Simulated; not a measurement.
# C4Y8, RPBE: a self-consistent calculation at fixed positions

Program: an electronic-structure code (development build), plane waves with its own PAW datasets. The cell is a slab in vacuum. It was generated, and needn't be a real material.

## Input

Lengths are in Å, energies in eV and positions fractional. Keys for the starting density, mixing and convergence are left out.

```yaml
crystal:
  lattice:
    - [3.605845, 0.0, 0.0]
    - [-1.80702, -6.058066, 0.0]
    - [0.0, 0.0, 28.75577069]
  atoms:
    - { symbol: C, position: [0.42716, 0.953343, 0.37932147] }
    - { symbol: C, position: [0.947187, 0.858644, 0.4912084] }
    - { symbol: C, position: [0.332031, 0.74943, 0.59826813] }
    - { symbol: C, position: [0.775121, 0.617679, 0.70440716] }
    - { symbol: "Y", position: [0.300433, 0.740542, 0.29559284] }
    - { symbol: "Y", position: [0.811555, 0.691326, 0.40012352] }
    - { symbol: "Y", position: [0.196806, 0.562367, 0.5188774] }
    - { symbol: "Y", position: [0.662036, 0.483907, 0.62490857] }
    - { symbol: "Y", position: [0.989764, 0.165424, 0.35349317] }
    - { symbol: "Y", position: [0.479244, 0.090696, 0.46347789] }
    - { symbol: "Y", position: [0.939459, 0.989931, 0.56841029] }
    - { symbol: "Y", position: [0.382116, 0.913595, 0.68301808] }
kpoints:
  mp_grid: { grid: [5, 3, 1], shift: [0.5, 0.5, 0.0] }
magnetization:
  spin_polarized: false
scf:
  occupations: { method: fermi_dirac }
  lower_state_search: "off"
hamiltonian:
  pseudopotentials: { kind: paw }
  xc: rpbe
efield:
  axis: 3
  dipole_correction: true
basis:
  ecutwfc: 420
```

## Result

- Free energy: -31849.6280 eV per cell, -2654.1357 eV per atom (its zero depends on the PAW datasets)
- Energy extrapolated to zero smearing: -31849.3887 eV per cell
- Valence electrons: 104
- k-points at the start of the run: 8
- Spin: not polarised

Electrons near each atom are the smooth valence density's integral over a sphere (radii in Å: C 1.06, Y 1.40). The spheres may overlap, only waves up to 11 Å⁻¹ are summed, and the values aren't ionic charges.

| Atom | Electrons |
|---|---|
| C 1 | 3.73 |
| C 2 | 3.67 |
| C 3 | 3.63 |
| C 4 | 3.28 |
| Y 5 | 8.79 |
| Y 6 | 8.90 |
| Y 7 | 8.87 |
| Y 8 | 8.93 |
| Y 9 | 9.01 |
| Y 10 | 9.01 |
| Y 11 | 8.98 |
| Y 12 | 8.80 |

Long-wave Fourier components of the smooth valence density, as its integral over the cell times exp(-iG·r), in electrons:

| h k l | d, Å | Re | Im |
|---|---|---|---|
| 0 0 1 | 28.756 | -73.2 | -1.34 |
| 0 0 2 | 14.378 | 13.4 | 0.29 |
| 0 0 3 | 9.585 | 19.3 | 1.67 |
| 0 0 4 | 7.189 | -11.1 | -2.52 |
| 0 1 0 | 6.058 | 10.6 | 22.3 |
| 0 1 1 | 5.928 | -9.91 | -17.2 |
| 0 1 -1 | 5.928 | -6.22 | -7.40 |
| 0 0 5 | 5.751 | -6.64 | 3.11 |
| 0 1 2 | 5.583 | 6.60 | 3.60 |
| 0 1 -2 | 5.583 | -1.23 | -11.9 |
| 0 1 3 | 5.121 | -2.77 | -0.50 |
| 0 1 -3 | 5.121 | 4.59 | 13.7 |
| 0 0 6 | 4.793 | 8.07 | -4.20 |
| 0 1 4 | 4.633 | -0.18 | 5.74 |

This state isn't known to be the ground state.
